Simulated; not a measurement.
# Fe2, PBE: a self-consistent calculation at fixed positions

Program: an electronic-structure code (development build), plane waves with its own PAW datasets. The cell is a known structure type with other elements put in, at an estimated volume. It was generated, and needn't be a real material.

## Input

Lengths are in Å, energies in eV and positions fractional. Keys for the starting density, mixing and convergence are left out.

```yaml
crystal:
  lattice:
    - [3.80692403, 1.7873443, 1.81935986]
    - [2.01536662, 3.61064998, 1.79718081]
    - [2.06664471, 1.7070629, 3.58220668]
  atoms:
    - { symbol: Fe, position: [0.982241438, 0.009343756, 0.00667529], spin: 2.75, spin_axis: [-0.1689, 0.54695, -0.81995] }
    - { symbol: Fe, position: [0.489273578, 0.468524054, 0.521877589], spin: 2.75, spin_axis: [0.71186, -0.7023, -0.00532] }
kpoints:
  mp_grid: { grid: [8, 8, 8], shift: [0.0, 0.5, 0.0] }
magnetization:
  noncollinear: true
  spin_orbit: false
scf:
  occupations: { method: cold, width: 0.0842 }
hamiltonian:
  pseudopotentials: { kind: paw }
  xc: pbe
basis:
  ecutwfc: 420
```

## Result

The moments were held by a constraint that the input above leaves out: spin_locking {"lock_directions": true}.

- Free energy: -8960.5188 eV per cell, -4480.2594 eV per atom (its zero depends on the PAW datasets)
- Energy extrapolated to zero smearing: -8960.5186 eV per cell
- Valence electrons: 32
- k-points at the start of the run: 256
- Spin: spinor wavefunctions
- Total spin moment of the cell: about (1.1, -0.3, -1.7) μB

Electrons near each atom are the smooth valence density's integral over a sphere (radii in Å: Fe 1.40). The spheres may overlap, only waves up to 11 Å⁻¹ are summed, and the values aren't ionic charges. The spin moments are the program's own, under a smooth weight round each atom that overlaps its neighbours', so an atom can show some of a neighbour's spin and they needn't add up to the total.

| Atom | Electrons | Spin moment (x, y, z), μB |
|---|---|---|
| Fe 1 | 15.90 | -0.34, 1.10, -1.67 |
| Fe 2 | 15.90 | 1.44, -1.42, -0.02 |

Long-wave Fourier components of the smooth valence density, as its integral over the cell times exp(-iG·r), in electrons:

| h k l | d, Å | Re | Im |
|---|---|---|---|
| 1 1 1 | 4.269 | 0.11 | -1.56 |
| 0 1 0 | 2.224 | 0.16 | -2.36 |
| 0 0 1 | 2.151 | 0.08 | 0.84 |
| 1 0 1 | 2.149 | 17.8 | 0.00 |
| 1 0 0 | 2.138 | -0.03 | 0.39 |
| 2 2 2 | 2.135 | 17.5 | 2.44 |
| 1 1 0 | 2.100 | 17.1 | 2.75 |
| 0 1 1 | 2.005 | 16.6 | -0.34 |
| 1 2 1 | 1.833 | 14.8 | 2.07 |
| 2 1 1 | 1.830 | 15.0 | 2.41 |
| 1 1 2 | 1.781 | 14.8 | -0.30 |
| 2 1 2 | 1.714 | -0.01 | 0.14 |
| 2 2 1 | 1.697 | 0.52 | -2.23 |
| 1 2 2 | 1.604 | 0.09 | -1.80 |
